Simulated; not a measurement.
# Ge2Nb6, PBE: a self-consistent calculation at fixed positions

Program: an electronic-structure code (development build), plane waves with its own PAW datasets. The cell is strained, with displaced atoms. It was generated, and needn't be a real material.

## Input

Lengths are in Å, energies in eV and positions fractional. Keys for the starting density, mixing and convergence are left out.

```yaml
crystal:
  lattice:
    - [5.295267, -0.023472, 0.144577]
    - [-0.023472, 5.183534, 0.133081]
    - [0.144577, 0.133081, 5.116579]
  atoms:
    - { symbol: Ge, position: [0.000198, 0.009386, 0.991218] }
    - { symbol: Ge, position: [0.517403, 0.519579, 0.519567] }
    - { symbol: Nb, position: [0.247097, 0.997237, 0.527802] }
    - { symbol: Nb, position: [0.507583, 0.73639, 0.97841] }
    - { symbol: Nb, position: [0.75389, 0.012999, 0.502125] }
    - { symbol: Nb, position: [0.512773, 0.240983, 0.012178] }
    - { symbol: Nb, position: [0.989195, 0.526574, 0.763163] }
    - { symbol: Nb, position: [0.979445, 0.480434, 0.261795] }
kpoints:
  mp_grid: { grid: [4, 4, 4], shift: [0.5, 0.5, 0.5] }
magnetization:
  spin_polarized: false
scf:
  occupations: { method: fermi_dirac }
  lower_state_search: "off"
hamiltonian:
  pseudopotentials: { kind: paw }
  xc: pbe
basis:
  ecutwfc: 420
```

## Result

- Free energy: -35905.4086 eV per cell, -4488.1761 eV per atom (its zero depends on the PAW datasets)
- Energy extrapolated to zero smearing: -35905.2746 eV per cell
- Valence electrons: 106
- k-points at the start of the run: 32
- Spin: not polarised

Electrons near each atom are the smooth valence density's integral over a sphere (radii in Å: Ge 1.40, Nb 1.40). The spheres may overlap, only waves up to 11 Å⁻¹ are summed, and the values aren't ionic charges.

| Atom | Electrons |
|---|---|
| Ge 1 | 13.18 |
| Ge 2 | 13.19 |
| Nb 3 | 11.48 |
| Nb 4 | 11.53 |
| Nb 5 | 11.49 |
| Nb 6 | 11.47 |
| Nb 7 | 11.54 |
| Nb 8 | 11.52 |

Long-wave Fourier components of the smooth valence density, as the integral over the cell of the density times exp(-iG·r), in electrons:

| h k l | d, Å | Re | Im |
|---|---|---|---|
| 1 0 0 | 5.289 | 0.46 | 4.71 |
| 0 1 0 | 5.178 | -0.04 | 0.54 |
| 0 0 1 | 5.106 | 0.18 | 4.69 |
| 1 0 1 | 3.780 | 6.18 | -1.43 |
| 0 1 1 | 3.734 | 0.06 | -0.50 |
| 1 -1 0 | 3.721 | 4.52 | -1.26 |
| 1 1 0 | 3.680 | 6.57 | -4.45 |
| 1 0 -1 | 3.575 | 3.00 | 0.85 |
| 0 1 -1 | 3.545 | 8.90 | -2.01 |
| 1 1 1 | 3.099 | 0.15 | 3.43 |
| 1 -1 1 | 3.010 | 1.54 | 2.29 |
| 1 -1 -1 | 3.004 | -0.81 | -1.97 |
| 1 1 -1 | 2.883 | -0.78 | 0.20 |
| 2 0 0 | 2.644 | 29.1 | -1.10 |

This state isn't known to be the ground state.
